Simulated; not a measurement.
# Pb2Ti2O6, r2SCAN: a self-consistent calculation at fixed positions

Program: an electronic-structure code (development build), plane waves with its own PAW datasets. The cell matches entry 2107530 of the Crystallography Open Database, at 0.985 times its volume per atom.

## Input

Lengths are in Å, energies in eV and positions fractional. Keys for the starting density, mixing and convergence are left out.

```yaml
crystal:
  lattice:
    - [3.94430232, 0.0, 3.94430232]
    - [0.0, 3.94430232, 0.0]
    - [3.94430232, 0.0, -3.94430232]
  atoms:
    - { symbol: Pb, position: [0.0, 0.0, 0.0] }
    - { symbol: Pb, position: [0.5, 0.0, 0.5] }
    - { symbol: Ti, position: [0.0, 0.5, 0.5] }
    - { symbol: Ti, position: [0.5, 0.5, 0.0] }
    - { symbol: O, position: [0.25, 0.5, 0.75] }
    - { symbol: O, position: [0.75, 0.5, 0.25] }
    - { symbol: O, position: [0.0, 0.0, 0.5] }
    - { symbol: O, position: [0.5, 0.0, 0.0] }
    - { symbol: O, position: [0.25, 0.5, 0.25] }
    - { symbol: O, position: [0.75, 0.5, 0.75] }
kpoints:
  mp_grid: { grid: [3, 5, 3], shift: [0.0, 0.0, 0.0] }
magnetization:
  spin_polarized: true
scf:
  occupations: { method: tetrahedron }
hamiltonian:
  pseudopotentials: { kind: paw }
  xc: r2scan
total_charge: 2
basis:
  ecutwfc: 500
```

## Result

- Free energy: -32291.3196 eV per cell, -3229.1320 eV per atom (its zero depends on the PAW datasets)
- Valence electrons: 86
- k-points at the start of the run: 9
- Spin: collinear
- Total spin moment of the cell: about 2.0 μB

Electrons near each atom are the smooth valence density's integral over a sphere (radii in Å: Pb 1.40, Ti 1.40, O 0.95). The spheres may overlap, only waves up to 11 Å⁻¹ are summed, and the values aren't ionic charges. The spin moments are the program's own, from other spheres that don't overlap.

| Atom | Electrons | Spin moment, μB |
|---|---|---|
| Pb 1 | 11.59 | 0.08 |
| Pb 2 | 11.59 | 0.08 |
| Ti 3 | 11.66 | -0.07 |
| Ti 4 | 11.66 | -0.07 |
| O 5 | 5.61 | 0.32 |
| O 6 | 5.61 | 0.32 |
| O 7 | 5.61 | 0.30 |
| O 8 | 5.61 | 0.30 |
| O 9 | 5.61 | 0.32 |
| O 10 | 5.61 | 0.32 |

Long-wave Fourier components of the smooth valence density, as its integral over the cell times exp(-iG·r), in electrons:

| h k l | d, Å | Re | Im |
|---|---|---|---|
| 0 1 0 | 3.944 | -8.54 | 0.00 |
| 1 0 1 | 3.944 | -8.57 | 0.00 |
| 1 0 -1 | 3.944 | -8.57 | 0.00 |
| 0 0 2 | 2.789 | 18.7 | 0.00 |
| 1 1 1 | 2.789 | 18.7 | 0.00 |
| 1 1 -1 | 2.789 | 18.7 | 0.00 |
| 1 -1 1 | 2.789 | 18.7 | 0.00 |
| 1 -1 -1 | 2.789 | 18.7 | 0.00 |
| 2 0 0 | 2.789 | 18.7 | 0.00 |
| 0 1 2 | 2.277 | 20.8 | 0.00 |
| 0 1 -2 | 2.277 | 20.8 | 0.00 |
| 2 1 0 | 2.277 | 20.8 | 0.00 |
| 2 -1 0 | 2.277 | 20.8 | 0.00 |
| 0 2 0 | 1.972 | 35.4 | 0.00 |

This state isn't known to be the ground state.
